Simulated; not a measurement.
# Pt3In3Gd3, PBE: a self-consistent calculation at fixed positions

Program: an electronic-structure code (development build), plane waves with its own PAW datasets. The cell is disordered. It was generated, and needn't be a real material.

## Input

Lengths are in Å, energies in eV and positions fractional. Keys for the starting density, mixing and convergence are left out.

```yaml
crystal:
  lattice:
    - [7.189197, -0.738677, -0.062726]
    - [-0.343895, 6.062112, 0.4972]
    - [-0.060809, -0.12322, 5.138171]
  atoms:
    - { symbol: Pt, position: [0.853689, 0.088168, 0.352998] }
    - { symbol: In, position: [0.860294, 0.294713, 0.888945] }
    - { symbol: In, position: [0.117451, 0.058177, 0.713921] }
    - { symbol: In, position: [0.124542, 0.537371, 0.57228] }
    - { symbol: Gd, position: [0.288635, 0.242234, 0.205964] }
    - { symbol: Gd, position: [0.460945, 0.755034, 0.980615] }
    - { symbol: Gd, position: [0.717543, 0.612315, 0.494616] }
    - { symbol: Pt, position: [0.490159, 0.199289, 0.712518] }
    - { symbol: Pt, position: [0.931418, 0.724658, 0.00202] }
kpoints:
  mp_grid: { grid: [3, 3, 4], shift: [0.0, 0.0, 0.5] }
magnetization:
  spin_polarized: false
scf:
  occupations: { method: fermi_dirac }
  lower_state_search: "off"
hamiltonian:
  pseudopotentials: { kind: paw }
  xc: pbe
basis:
  ecutwfc: 420
```

## Result

- Free energy: -82341.1385 eV per cell, -9149.0154 eV per atom (its zero depends on the PAW datasets)
- Energy extrapolated to zero smearing: -82339.8487 eV per cell
- Valence electrons: 147
- k-points at the start of the run: 18
- Spin: not polarised

Electrons near each atom are the smooth valence density's integral over a sphere (radii in Å: Pt 1.40, In 1.40, Gd 1.40). The spheres may overlap, only waves up to 11 Å⁻¹ are summed, and the values aren't ionic charges.

| Atom | Electrons |
|---|---|
| Pt 1 | 16.88 |
| In 2 | 11.69 |
| In 3 | 11.77 |
| In 4 | 11.53 |
| Gd 5 | 15.92 |
| Gd 6 | 15.83 |
| Gd 7 | 15.92 |
| Pt 8 | 16.95 |
| Pt 9 | 16.90 |

Long-wave Fourier components of the smooth valence density, as its integral over the cell times exp(-iG·r), in electrons:

| h k l | d, Å | Re | Im |
|---|---|---|---|
| 1 0 0 | 7.136 | 10.1 | 8.12 |
| 0 1 0 | 6.006 | 1.96 | -9.89 |
| 0 0 1 | 5.131 | 2.50 | 11.4 |
| 1 -1 0 | 5.000 | 14.1 | -7.38 |
| 1 1 0 | 4.274 | -12.0 | -0.93 |
| 1 0 -1 | 4.183 | -5.85 | -2.07 |
| 1 0 1 | 4.148 | -0.50 | -11.9 |
| 0 1 1 | 4.014 | 5.90 | 11.0 |
| 0 1 -1 | 3.797 | 3.10 | 15.3 |
| 1 -1 -1 | 3.680 | -23.5 | 17.0 |
| 2 0 0 | 3.568 | 5.41 | 20.9 |
| 1 -1 1 | 3.490 | 8.05 | -15.7 |
| 1 1 1 | 3.342 | 3.52 | -2.79 |
| 2 -1 0 | 3.305 | 0.67 | -1.86 |

This state isn't known to be the ground state.
